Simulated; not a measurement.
# Ir6Mo2P4Mg2Si2, r2SCAN: a self-consistent calculation at fixed positions

Program: an electronic-structure code (development build), plane waves with its own PAW datasets. The cell is a stack of two films. It was generated, and needn't be a real material.

## Input

Lengths are in Å, energies in eV and positions fractional. Keys for the starting density, mixing and convergence are left out.

```yaml
crystal:
  lattice:
    - [5.788199, -0.012344, -0.046851]
    - [2.563294, -5.188542, 0.025809]
    - [-0.079203, -0.095041, 9.967559]
  atoms:
    - { symbol: Ir, position: [0.612869, 0.73712, 0.098035] }
    - { symbol: Ir, position: [0.444703, 0.086729, 0.284193] }
    - { symbol: Ir, position: [0.607447, 0.259582, 0.092766] }
    - { symbol: Ir, position: [0.916374, 0.089852, 0.275154] }
    - { symbol: Ir, position: [0.098089, 0.765718, 0.099045] }
    - { symbol: Ir, position: [0.938965, 0.566133, 0.279966] }
    - { symbol: Mo, position: [0.109483, 0.251745, 0.092873] }
    - { symbol: Mo, position: [0.446209, 0.581328, 0.283162] }
    - { symbol: P, position: [0.32968, 0.299663, 0.822563] }
    - { symbol: P, position: [0.926703, 0.99121, 0.940561] }
    - { symbol: P, position: [0.093249, 0.883107, 0.538853] }
    - { symbol: P, position: [0.719994, 0.591929, 0.683783] }
    - { symbol: Mg, position: [0.640556, 0.366403, 0.869981] }
    - { symbol: Mg, position: [0.019706, 0.685503, 0.740316] }
    - { symbol: Si, position: [0.398172, 0.050471, 0.61166] }
    - { symbol: Si, position: [0.794092, 0.31291, 0.456945] }
kpoints:
  mp_grid: { grid: [4, 4, 2], shift: [0.5, 0.5, 0.5] }
magnetization:
  spin_polarized: false
scf:
  occupations: { method: cold, width: 0.0547 }
  lower_state_search: "off"
hamiltonian:
  pseudopotentials: { kind: paw }
  xc: r2scan
basis:
  ecutwfc: 500
```

## Result

- Free energy: -89785.1214 eV per cell, -5611.5701 eV per atom (its zero depends on the PAW datasets)
- Energy extrapolated to zero smearing: -89785.1203 eV per cell
- Valence electrons: 178
- k-points at the start of the run: 16
- Spin: not polarised

Electrons near each atom are the smooth valence density's integral over a sphere (radii in Å: Ir 1.40, Mo 1.40, P 1.39, Mg 1.40, Si 1.40). The spheres may overlap, only waves up to 11 Å⁻¹ are summed, and the values aren't ionic charges.

| Atom | Electrons |
|---|---|
| Ir 1 | 16.10 |
| Ir 2 | 15.98 |
| Ir 3 | 16.42 |
| Ir 4 | 16.49 |
| Ir 5 | 16.62 |
| Ir 6 | 16.14 |
| Mo 7 | 12.66 |
| Mo 8 | 12.76 |
| P 9 | 4.63 |
| P 10 | 5.65 |
| P 11 | 4.39 |
| P 12 | 4.54 |
| Mg 13 | 10.01 |
| Mg 14 | 9.56 |
| Si 15 | 2.95 |
| Si 16 | 3.63 |

Long-wave Fourier components of the smooth valence density, as its integral over the cell times exp(-iG·r), in electrons:

| h k l | d, Å | Re | Im |
|---|---|---|---|
| 0 0 1 | 9.965 | 38.8 | -66.2 |
| 1 0 0 | 5.183 | 5.28 | 13.0 |
| 0 1 0 | 5.182 | -5.24 | -1.49 |
| 0 0 2 | 4.983 | -35.3 | -22.1 |
| 1 1 0 | 4.919 | 8.80 | 8.79 |
| 1 0 -1 | 4.641 | -6.83 | 3.80 |
| 0 1 1 | 4.633 | -7.51 | -12.3 |
| 0 1 -1 | 4.563 | 0.22 | 4.30 |
| 1 0 1 | 4.556 | -2.07 | 7.76 |
| 1 1 -1 | 4.418 | 14.8 | 3.58 |
| 1 1 1 | 4.404 | 1.98 | 6.37 |
| 1 0 -2 | 3.633 | -1.13 | 2.80 |
| 0 1 2 | 3.626 | 21.5 | -7.47 |
| 0 1 -2 | 3.559 | -7.46 | 0.76 |

This state isn't known to be the ground state.
